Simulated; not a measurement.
# V2Cr2Li2O8, PBE +U: a self-consistent calculation at fixed positions

Program: an electronic-structure code (development build), plane waves with its own PAW datasets. The cell is a known structure type with other elements put in, at an estimated volume. It was generated, and needn't be a real material.

## Input

Lengths are in Å, energies in eV and positions fractional. Keys for the starting density, mixing and convergence are left out.

```yaml
crystal:
  lattice:
    - [0.0, 5.75136867, 0.0]
    - [5.59496261, 0.0, 0.0]
    - [2.7974818, 2.87568434, -4.3308496]
  atoms:
    - { symbol: V, position: [0.637, 0.387, 0.226], spin: 2.0 }
    - { symbol: V, position: [0.363, 0.613, 0.774], spin: -2.0 }
    - { symbol: Cr, position: [0.0, 0.0, 0.0], spin: 3.0 }
    - { symbol: Cr, position: [0.5, 0.0, 0.0], spin: -3.0 }
    - { symbol: Li, position: [0.0, 0.0, 0.5] }
    - { symbol: Li, position: [0.0, 0.5, 0.5] }
    - { symbol: O, position: [0.285, 0.275, 0.45] }
    - { symbol: O, position: [0.765, 0.275, 0.45] }
    - { symbol: O, position: [0.715, 0.725, 0.55] }
    - { symbol: O, position: [0.235, 0.725, 0.55] }
    - { symbol: O, position: [0.25, 0.23, 0.0] }
    - { symbol: O, position: [0.25, 0.77, 0.0] }
    - { symbol: O, position: [0.75, 0.23, 0.0] }
    - { symbol: O, position: [0.75, 0.77, 0.0] }
kpoints:
  mp_grid: { grid: [4, 4, 4], shift: [0.0, 0.0, 0.0] }
magnetization:
  spin_polarized: true
scf:
  occupations: { method: gaussian, width: 0.0287 }
hamiltonian:
  pseudopotentials: { kind: paw }
  xc: pbe
  hubbard: { projectors: atomic, sites: [{ species: V, l: d, u_eff: 1.77 }] }
basis:
  ecutwfc: 420
```

## Result

- Free energy: -17534.1192 eV per cell, -1252.4371 eV per atom (its zero depends on the PAW datasets)
- Energy extrapolated to zero smearing: -17534.1192 eV per cell
- Valence electrons: 108
- k-points at the start of the run: 24
- Spin: collinear
- Total spin moment of the cell: about 0.0 μB

Electrons near each atom are the smooth valence density's integral over a sphere (radii in Å: V 1.40, Cr 1.40, Li 1.40, O 0.95). The spheres may overlap, only waves up to 11 Å⁻¹ are summed, and the values aren't ionic charges. The spin moments are the program's own, from other spheres that don't overlap.

| Atom | Electrons | Spin moment, μB |
|---|---|---|
| V 1 | 14.48 | 0.00 |
| V 2 | 14.48 | 0.00 |
| Cr 3 | 14.04 | 2.62 |
| Cr 4 | 14.04 | -2.62 |
| Li 5 | 3.41 | 0.00 |
| Li 6 | 3.41 | 0.00 |
| O 7 | 5.73 | -0.02 |
| O 8 | 5.73 | 0.02 |
| O 9 | 5.73 | -0.02 |
| O 10 | 5.73 | 0.02 |
| O 11 | 5.83 | 0.00 |
| O 12 | 5.83 | 0.00 |
| O 13 | 5.83 | 0.00 |
| O 14 | 5.83 | 0.00 |

Long-wave Fourier components of the smooth valence density, as its integral over the cell times exp(-iG·r), in electrons:

| h k l | d, Å | Re | Im |
|---|---|---|---|
| 1 0 1 | 4.791 | 10.3 | 0.00 |
| 1 0 0 | 4.791 | -10.3 | 0.00 |
| 0 1 0 | 4.700 | 6.65 | 0.00 |
| 0 1 1 | 4.700 | 6.65 | 0.00 |
| 0 0 1 | 4.331 | 21.8 | 0.00 |
| 1 1 2 | 2.943 | -16.3 | 0.00 |
| 1 -1 1 | 2.943 | -16.3 | 0.00 |
| 1 1 0 | 2.943 | 16.3 | 0.00 |
| 1 -1 -1 | 2.943 | 16.3 | 0.00 |
| 2 0 1 | 2.876 | -1.45 | 0.00 |
| 0 2 1 | 2.797 | 30.3 | 0.00 |
| 1 0 2 | 2.580 | 14.9 | 0.00 |
| 1 0 -1 | 2.580 | -14.9 | 0.00 |
| 0 1 2 | 2.566 | 33.9 | 0.00 |

This state isn't known to be the ground state.
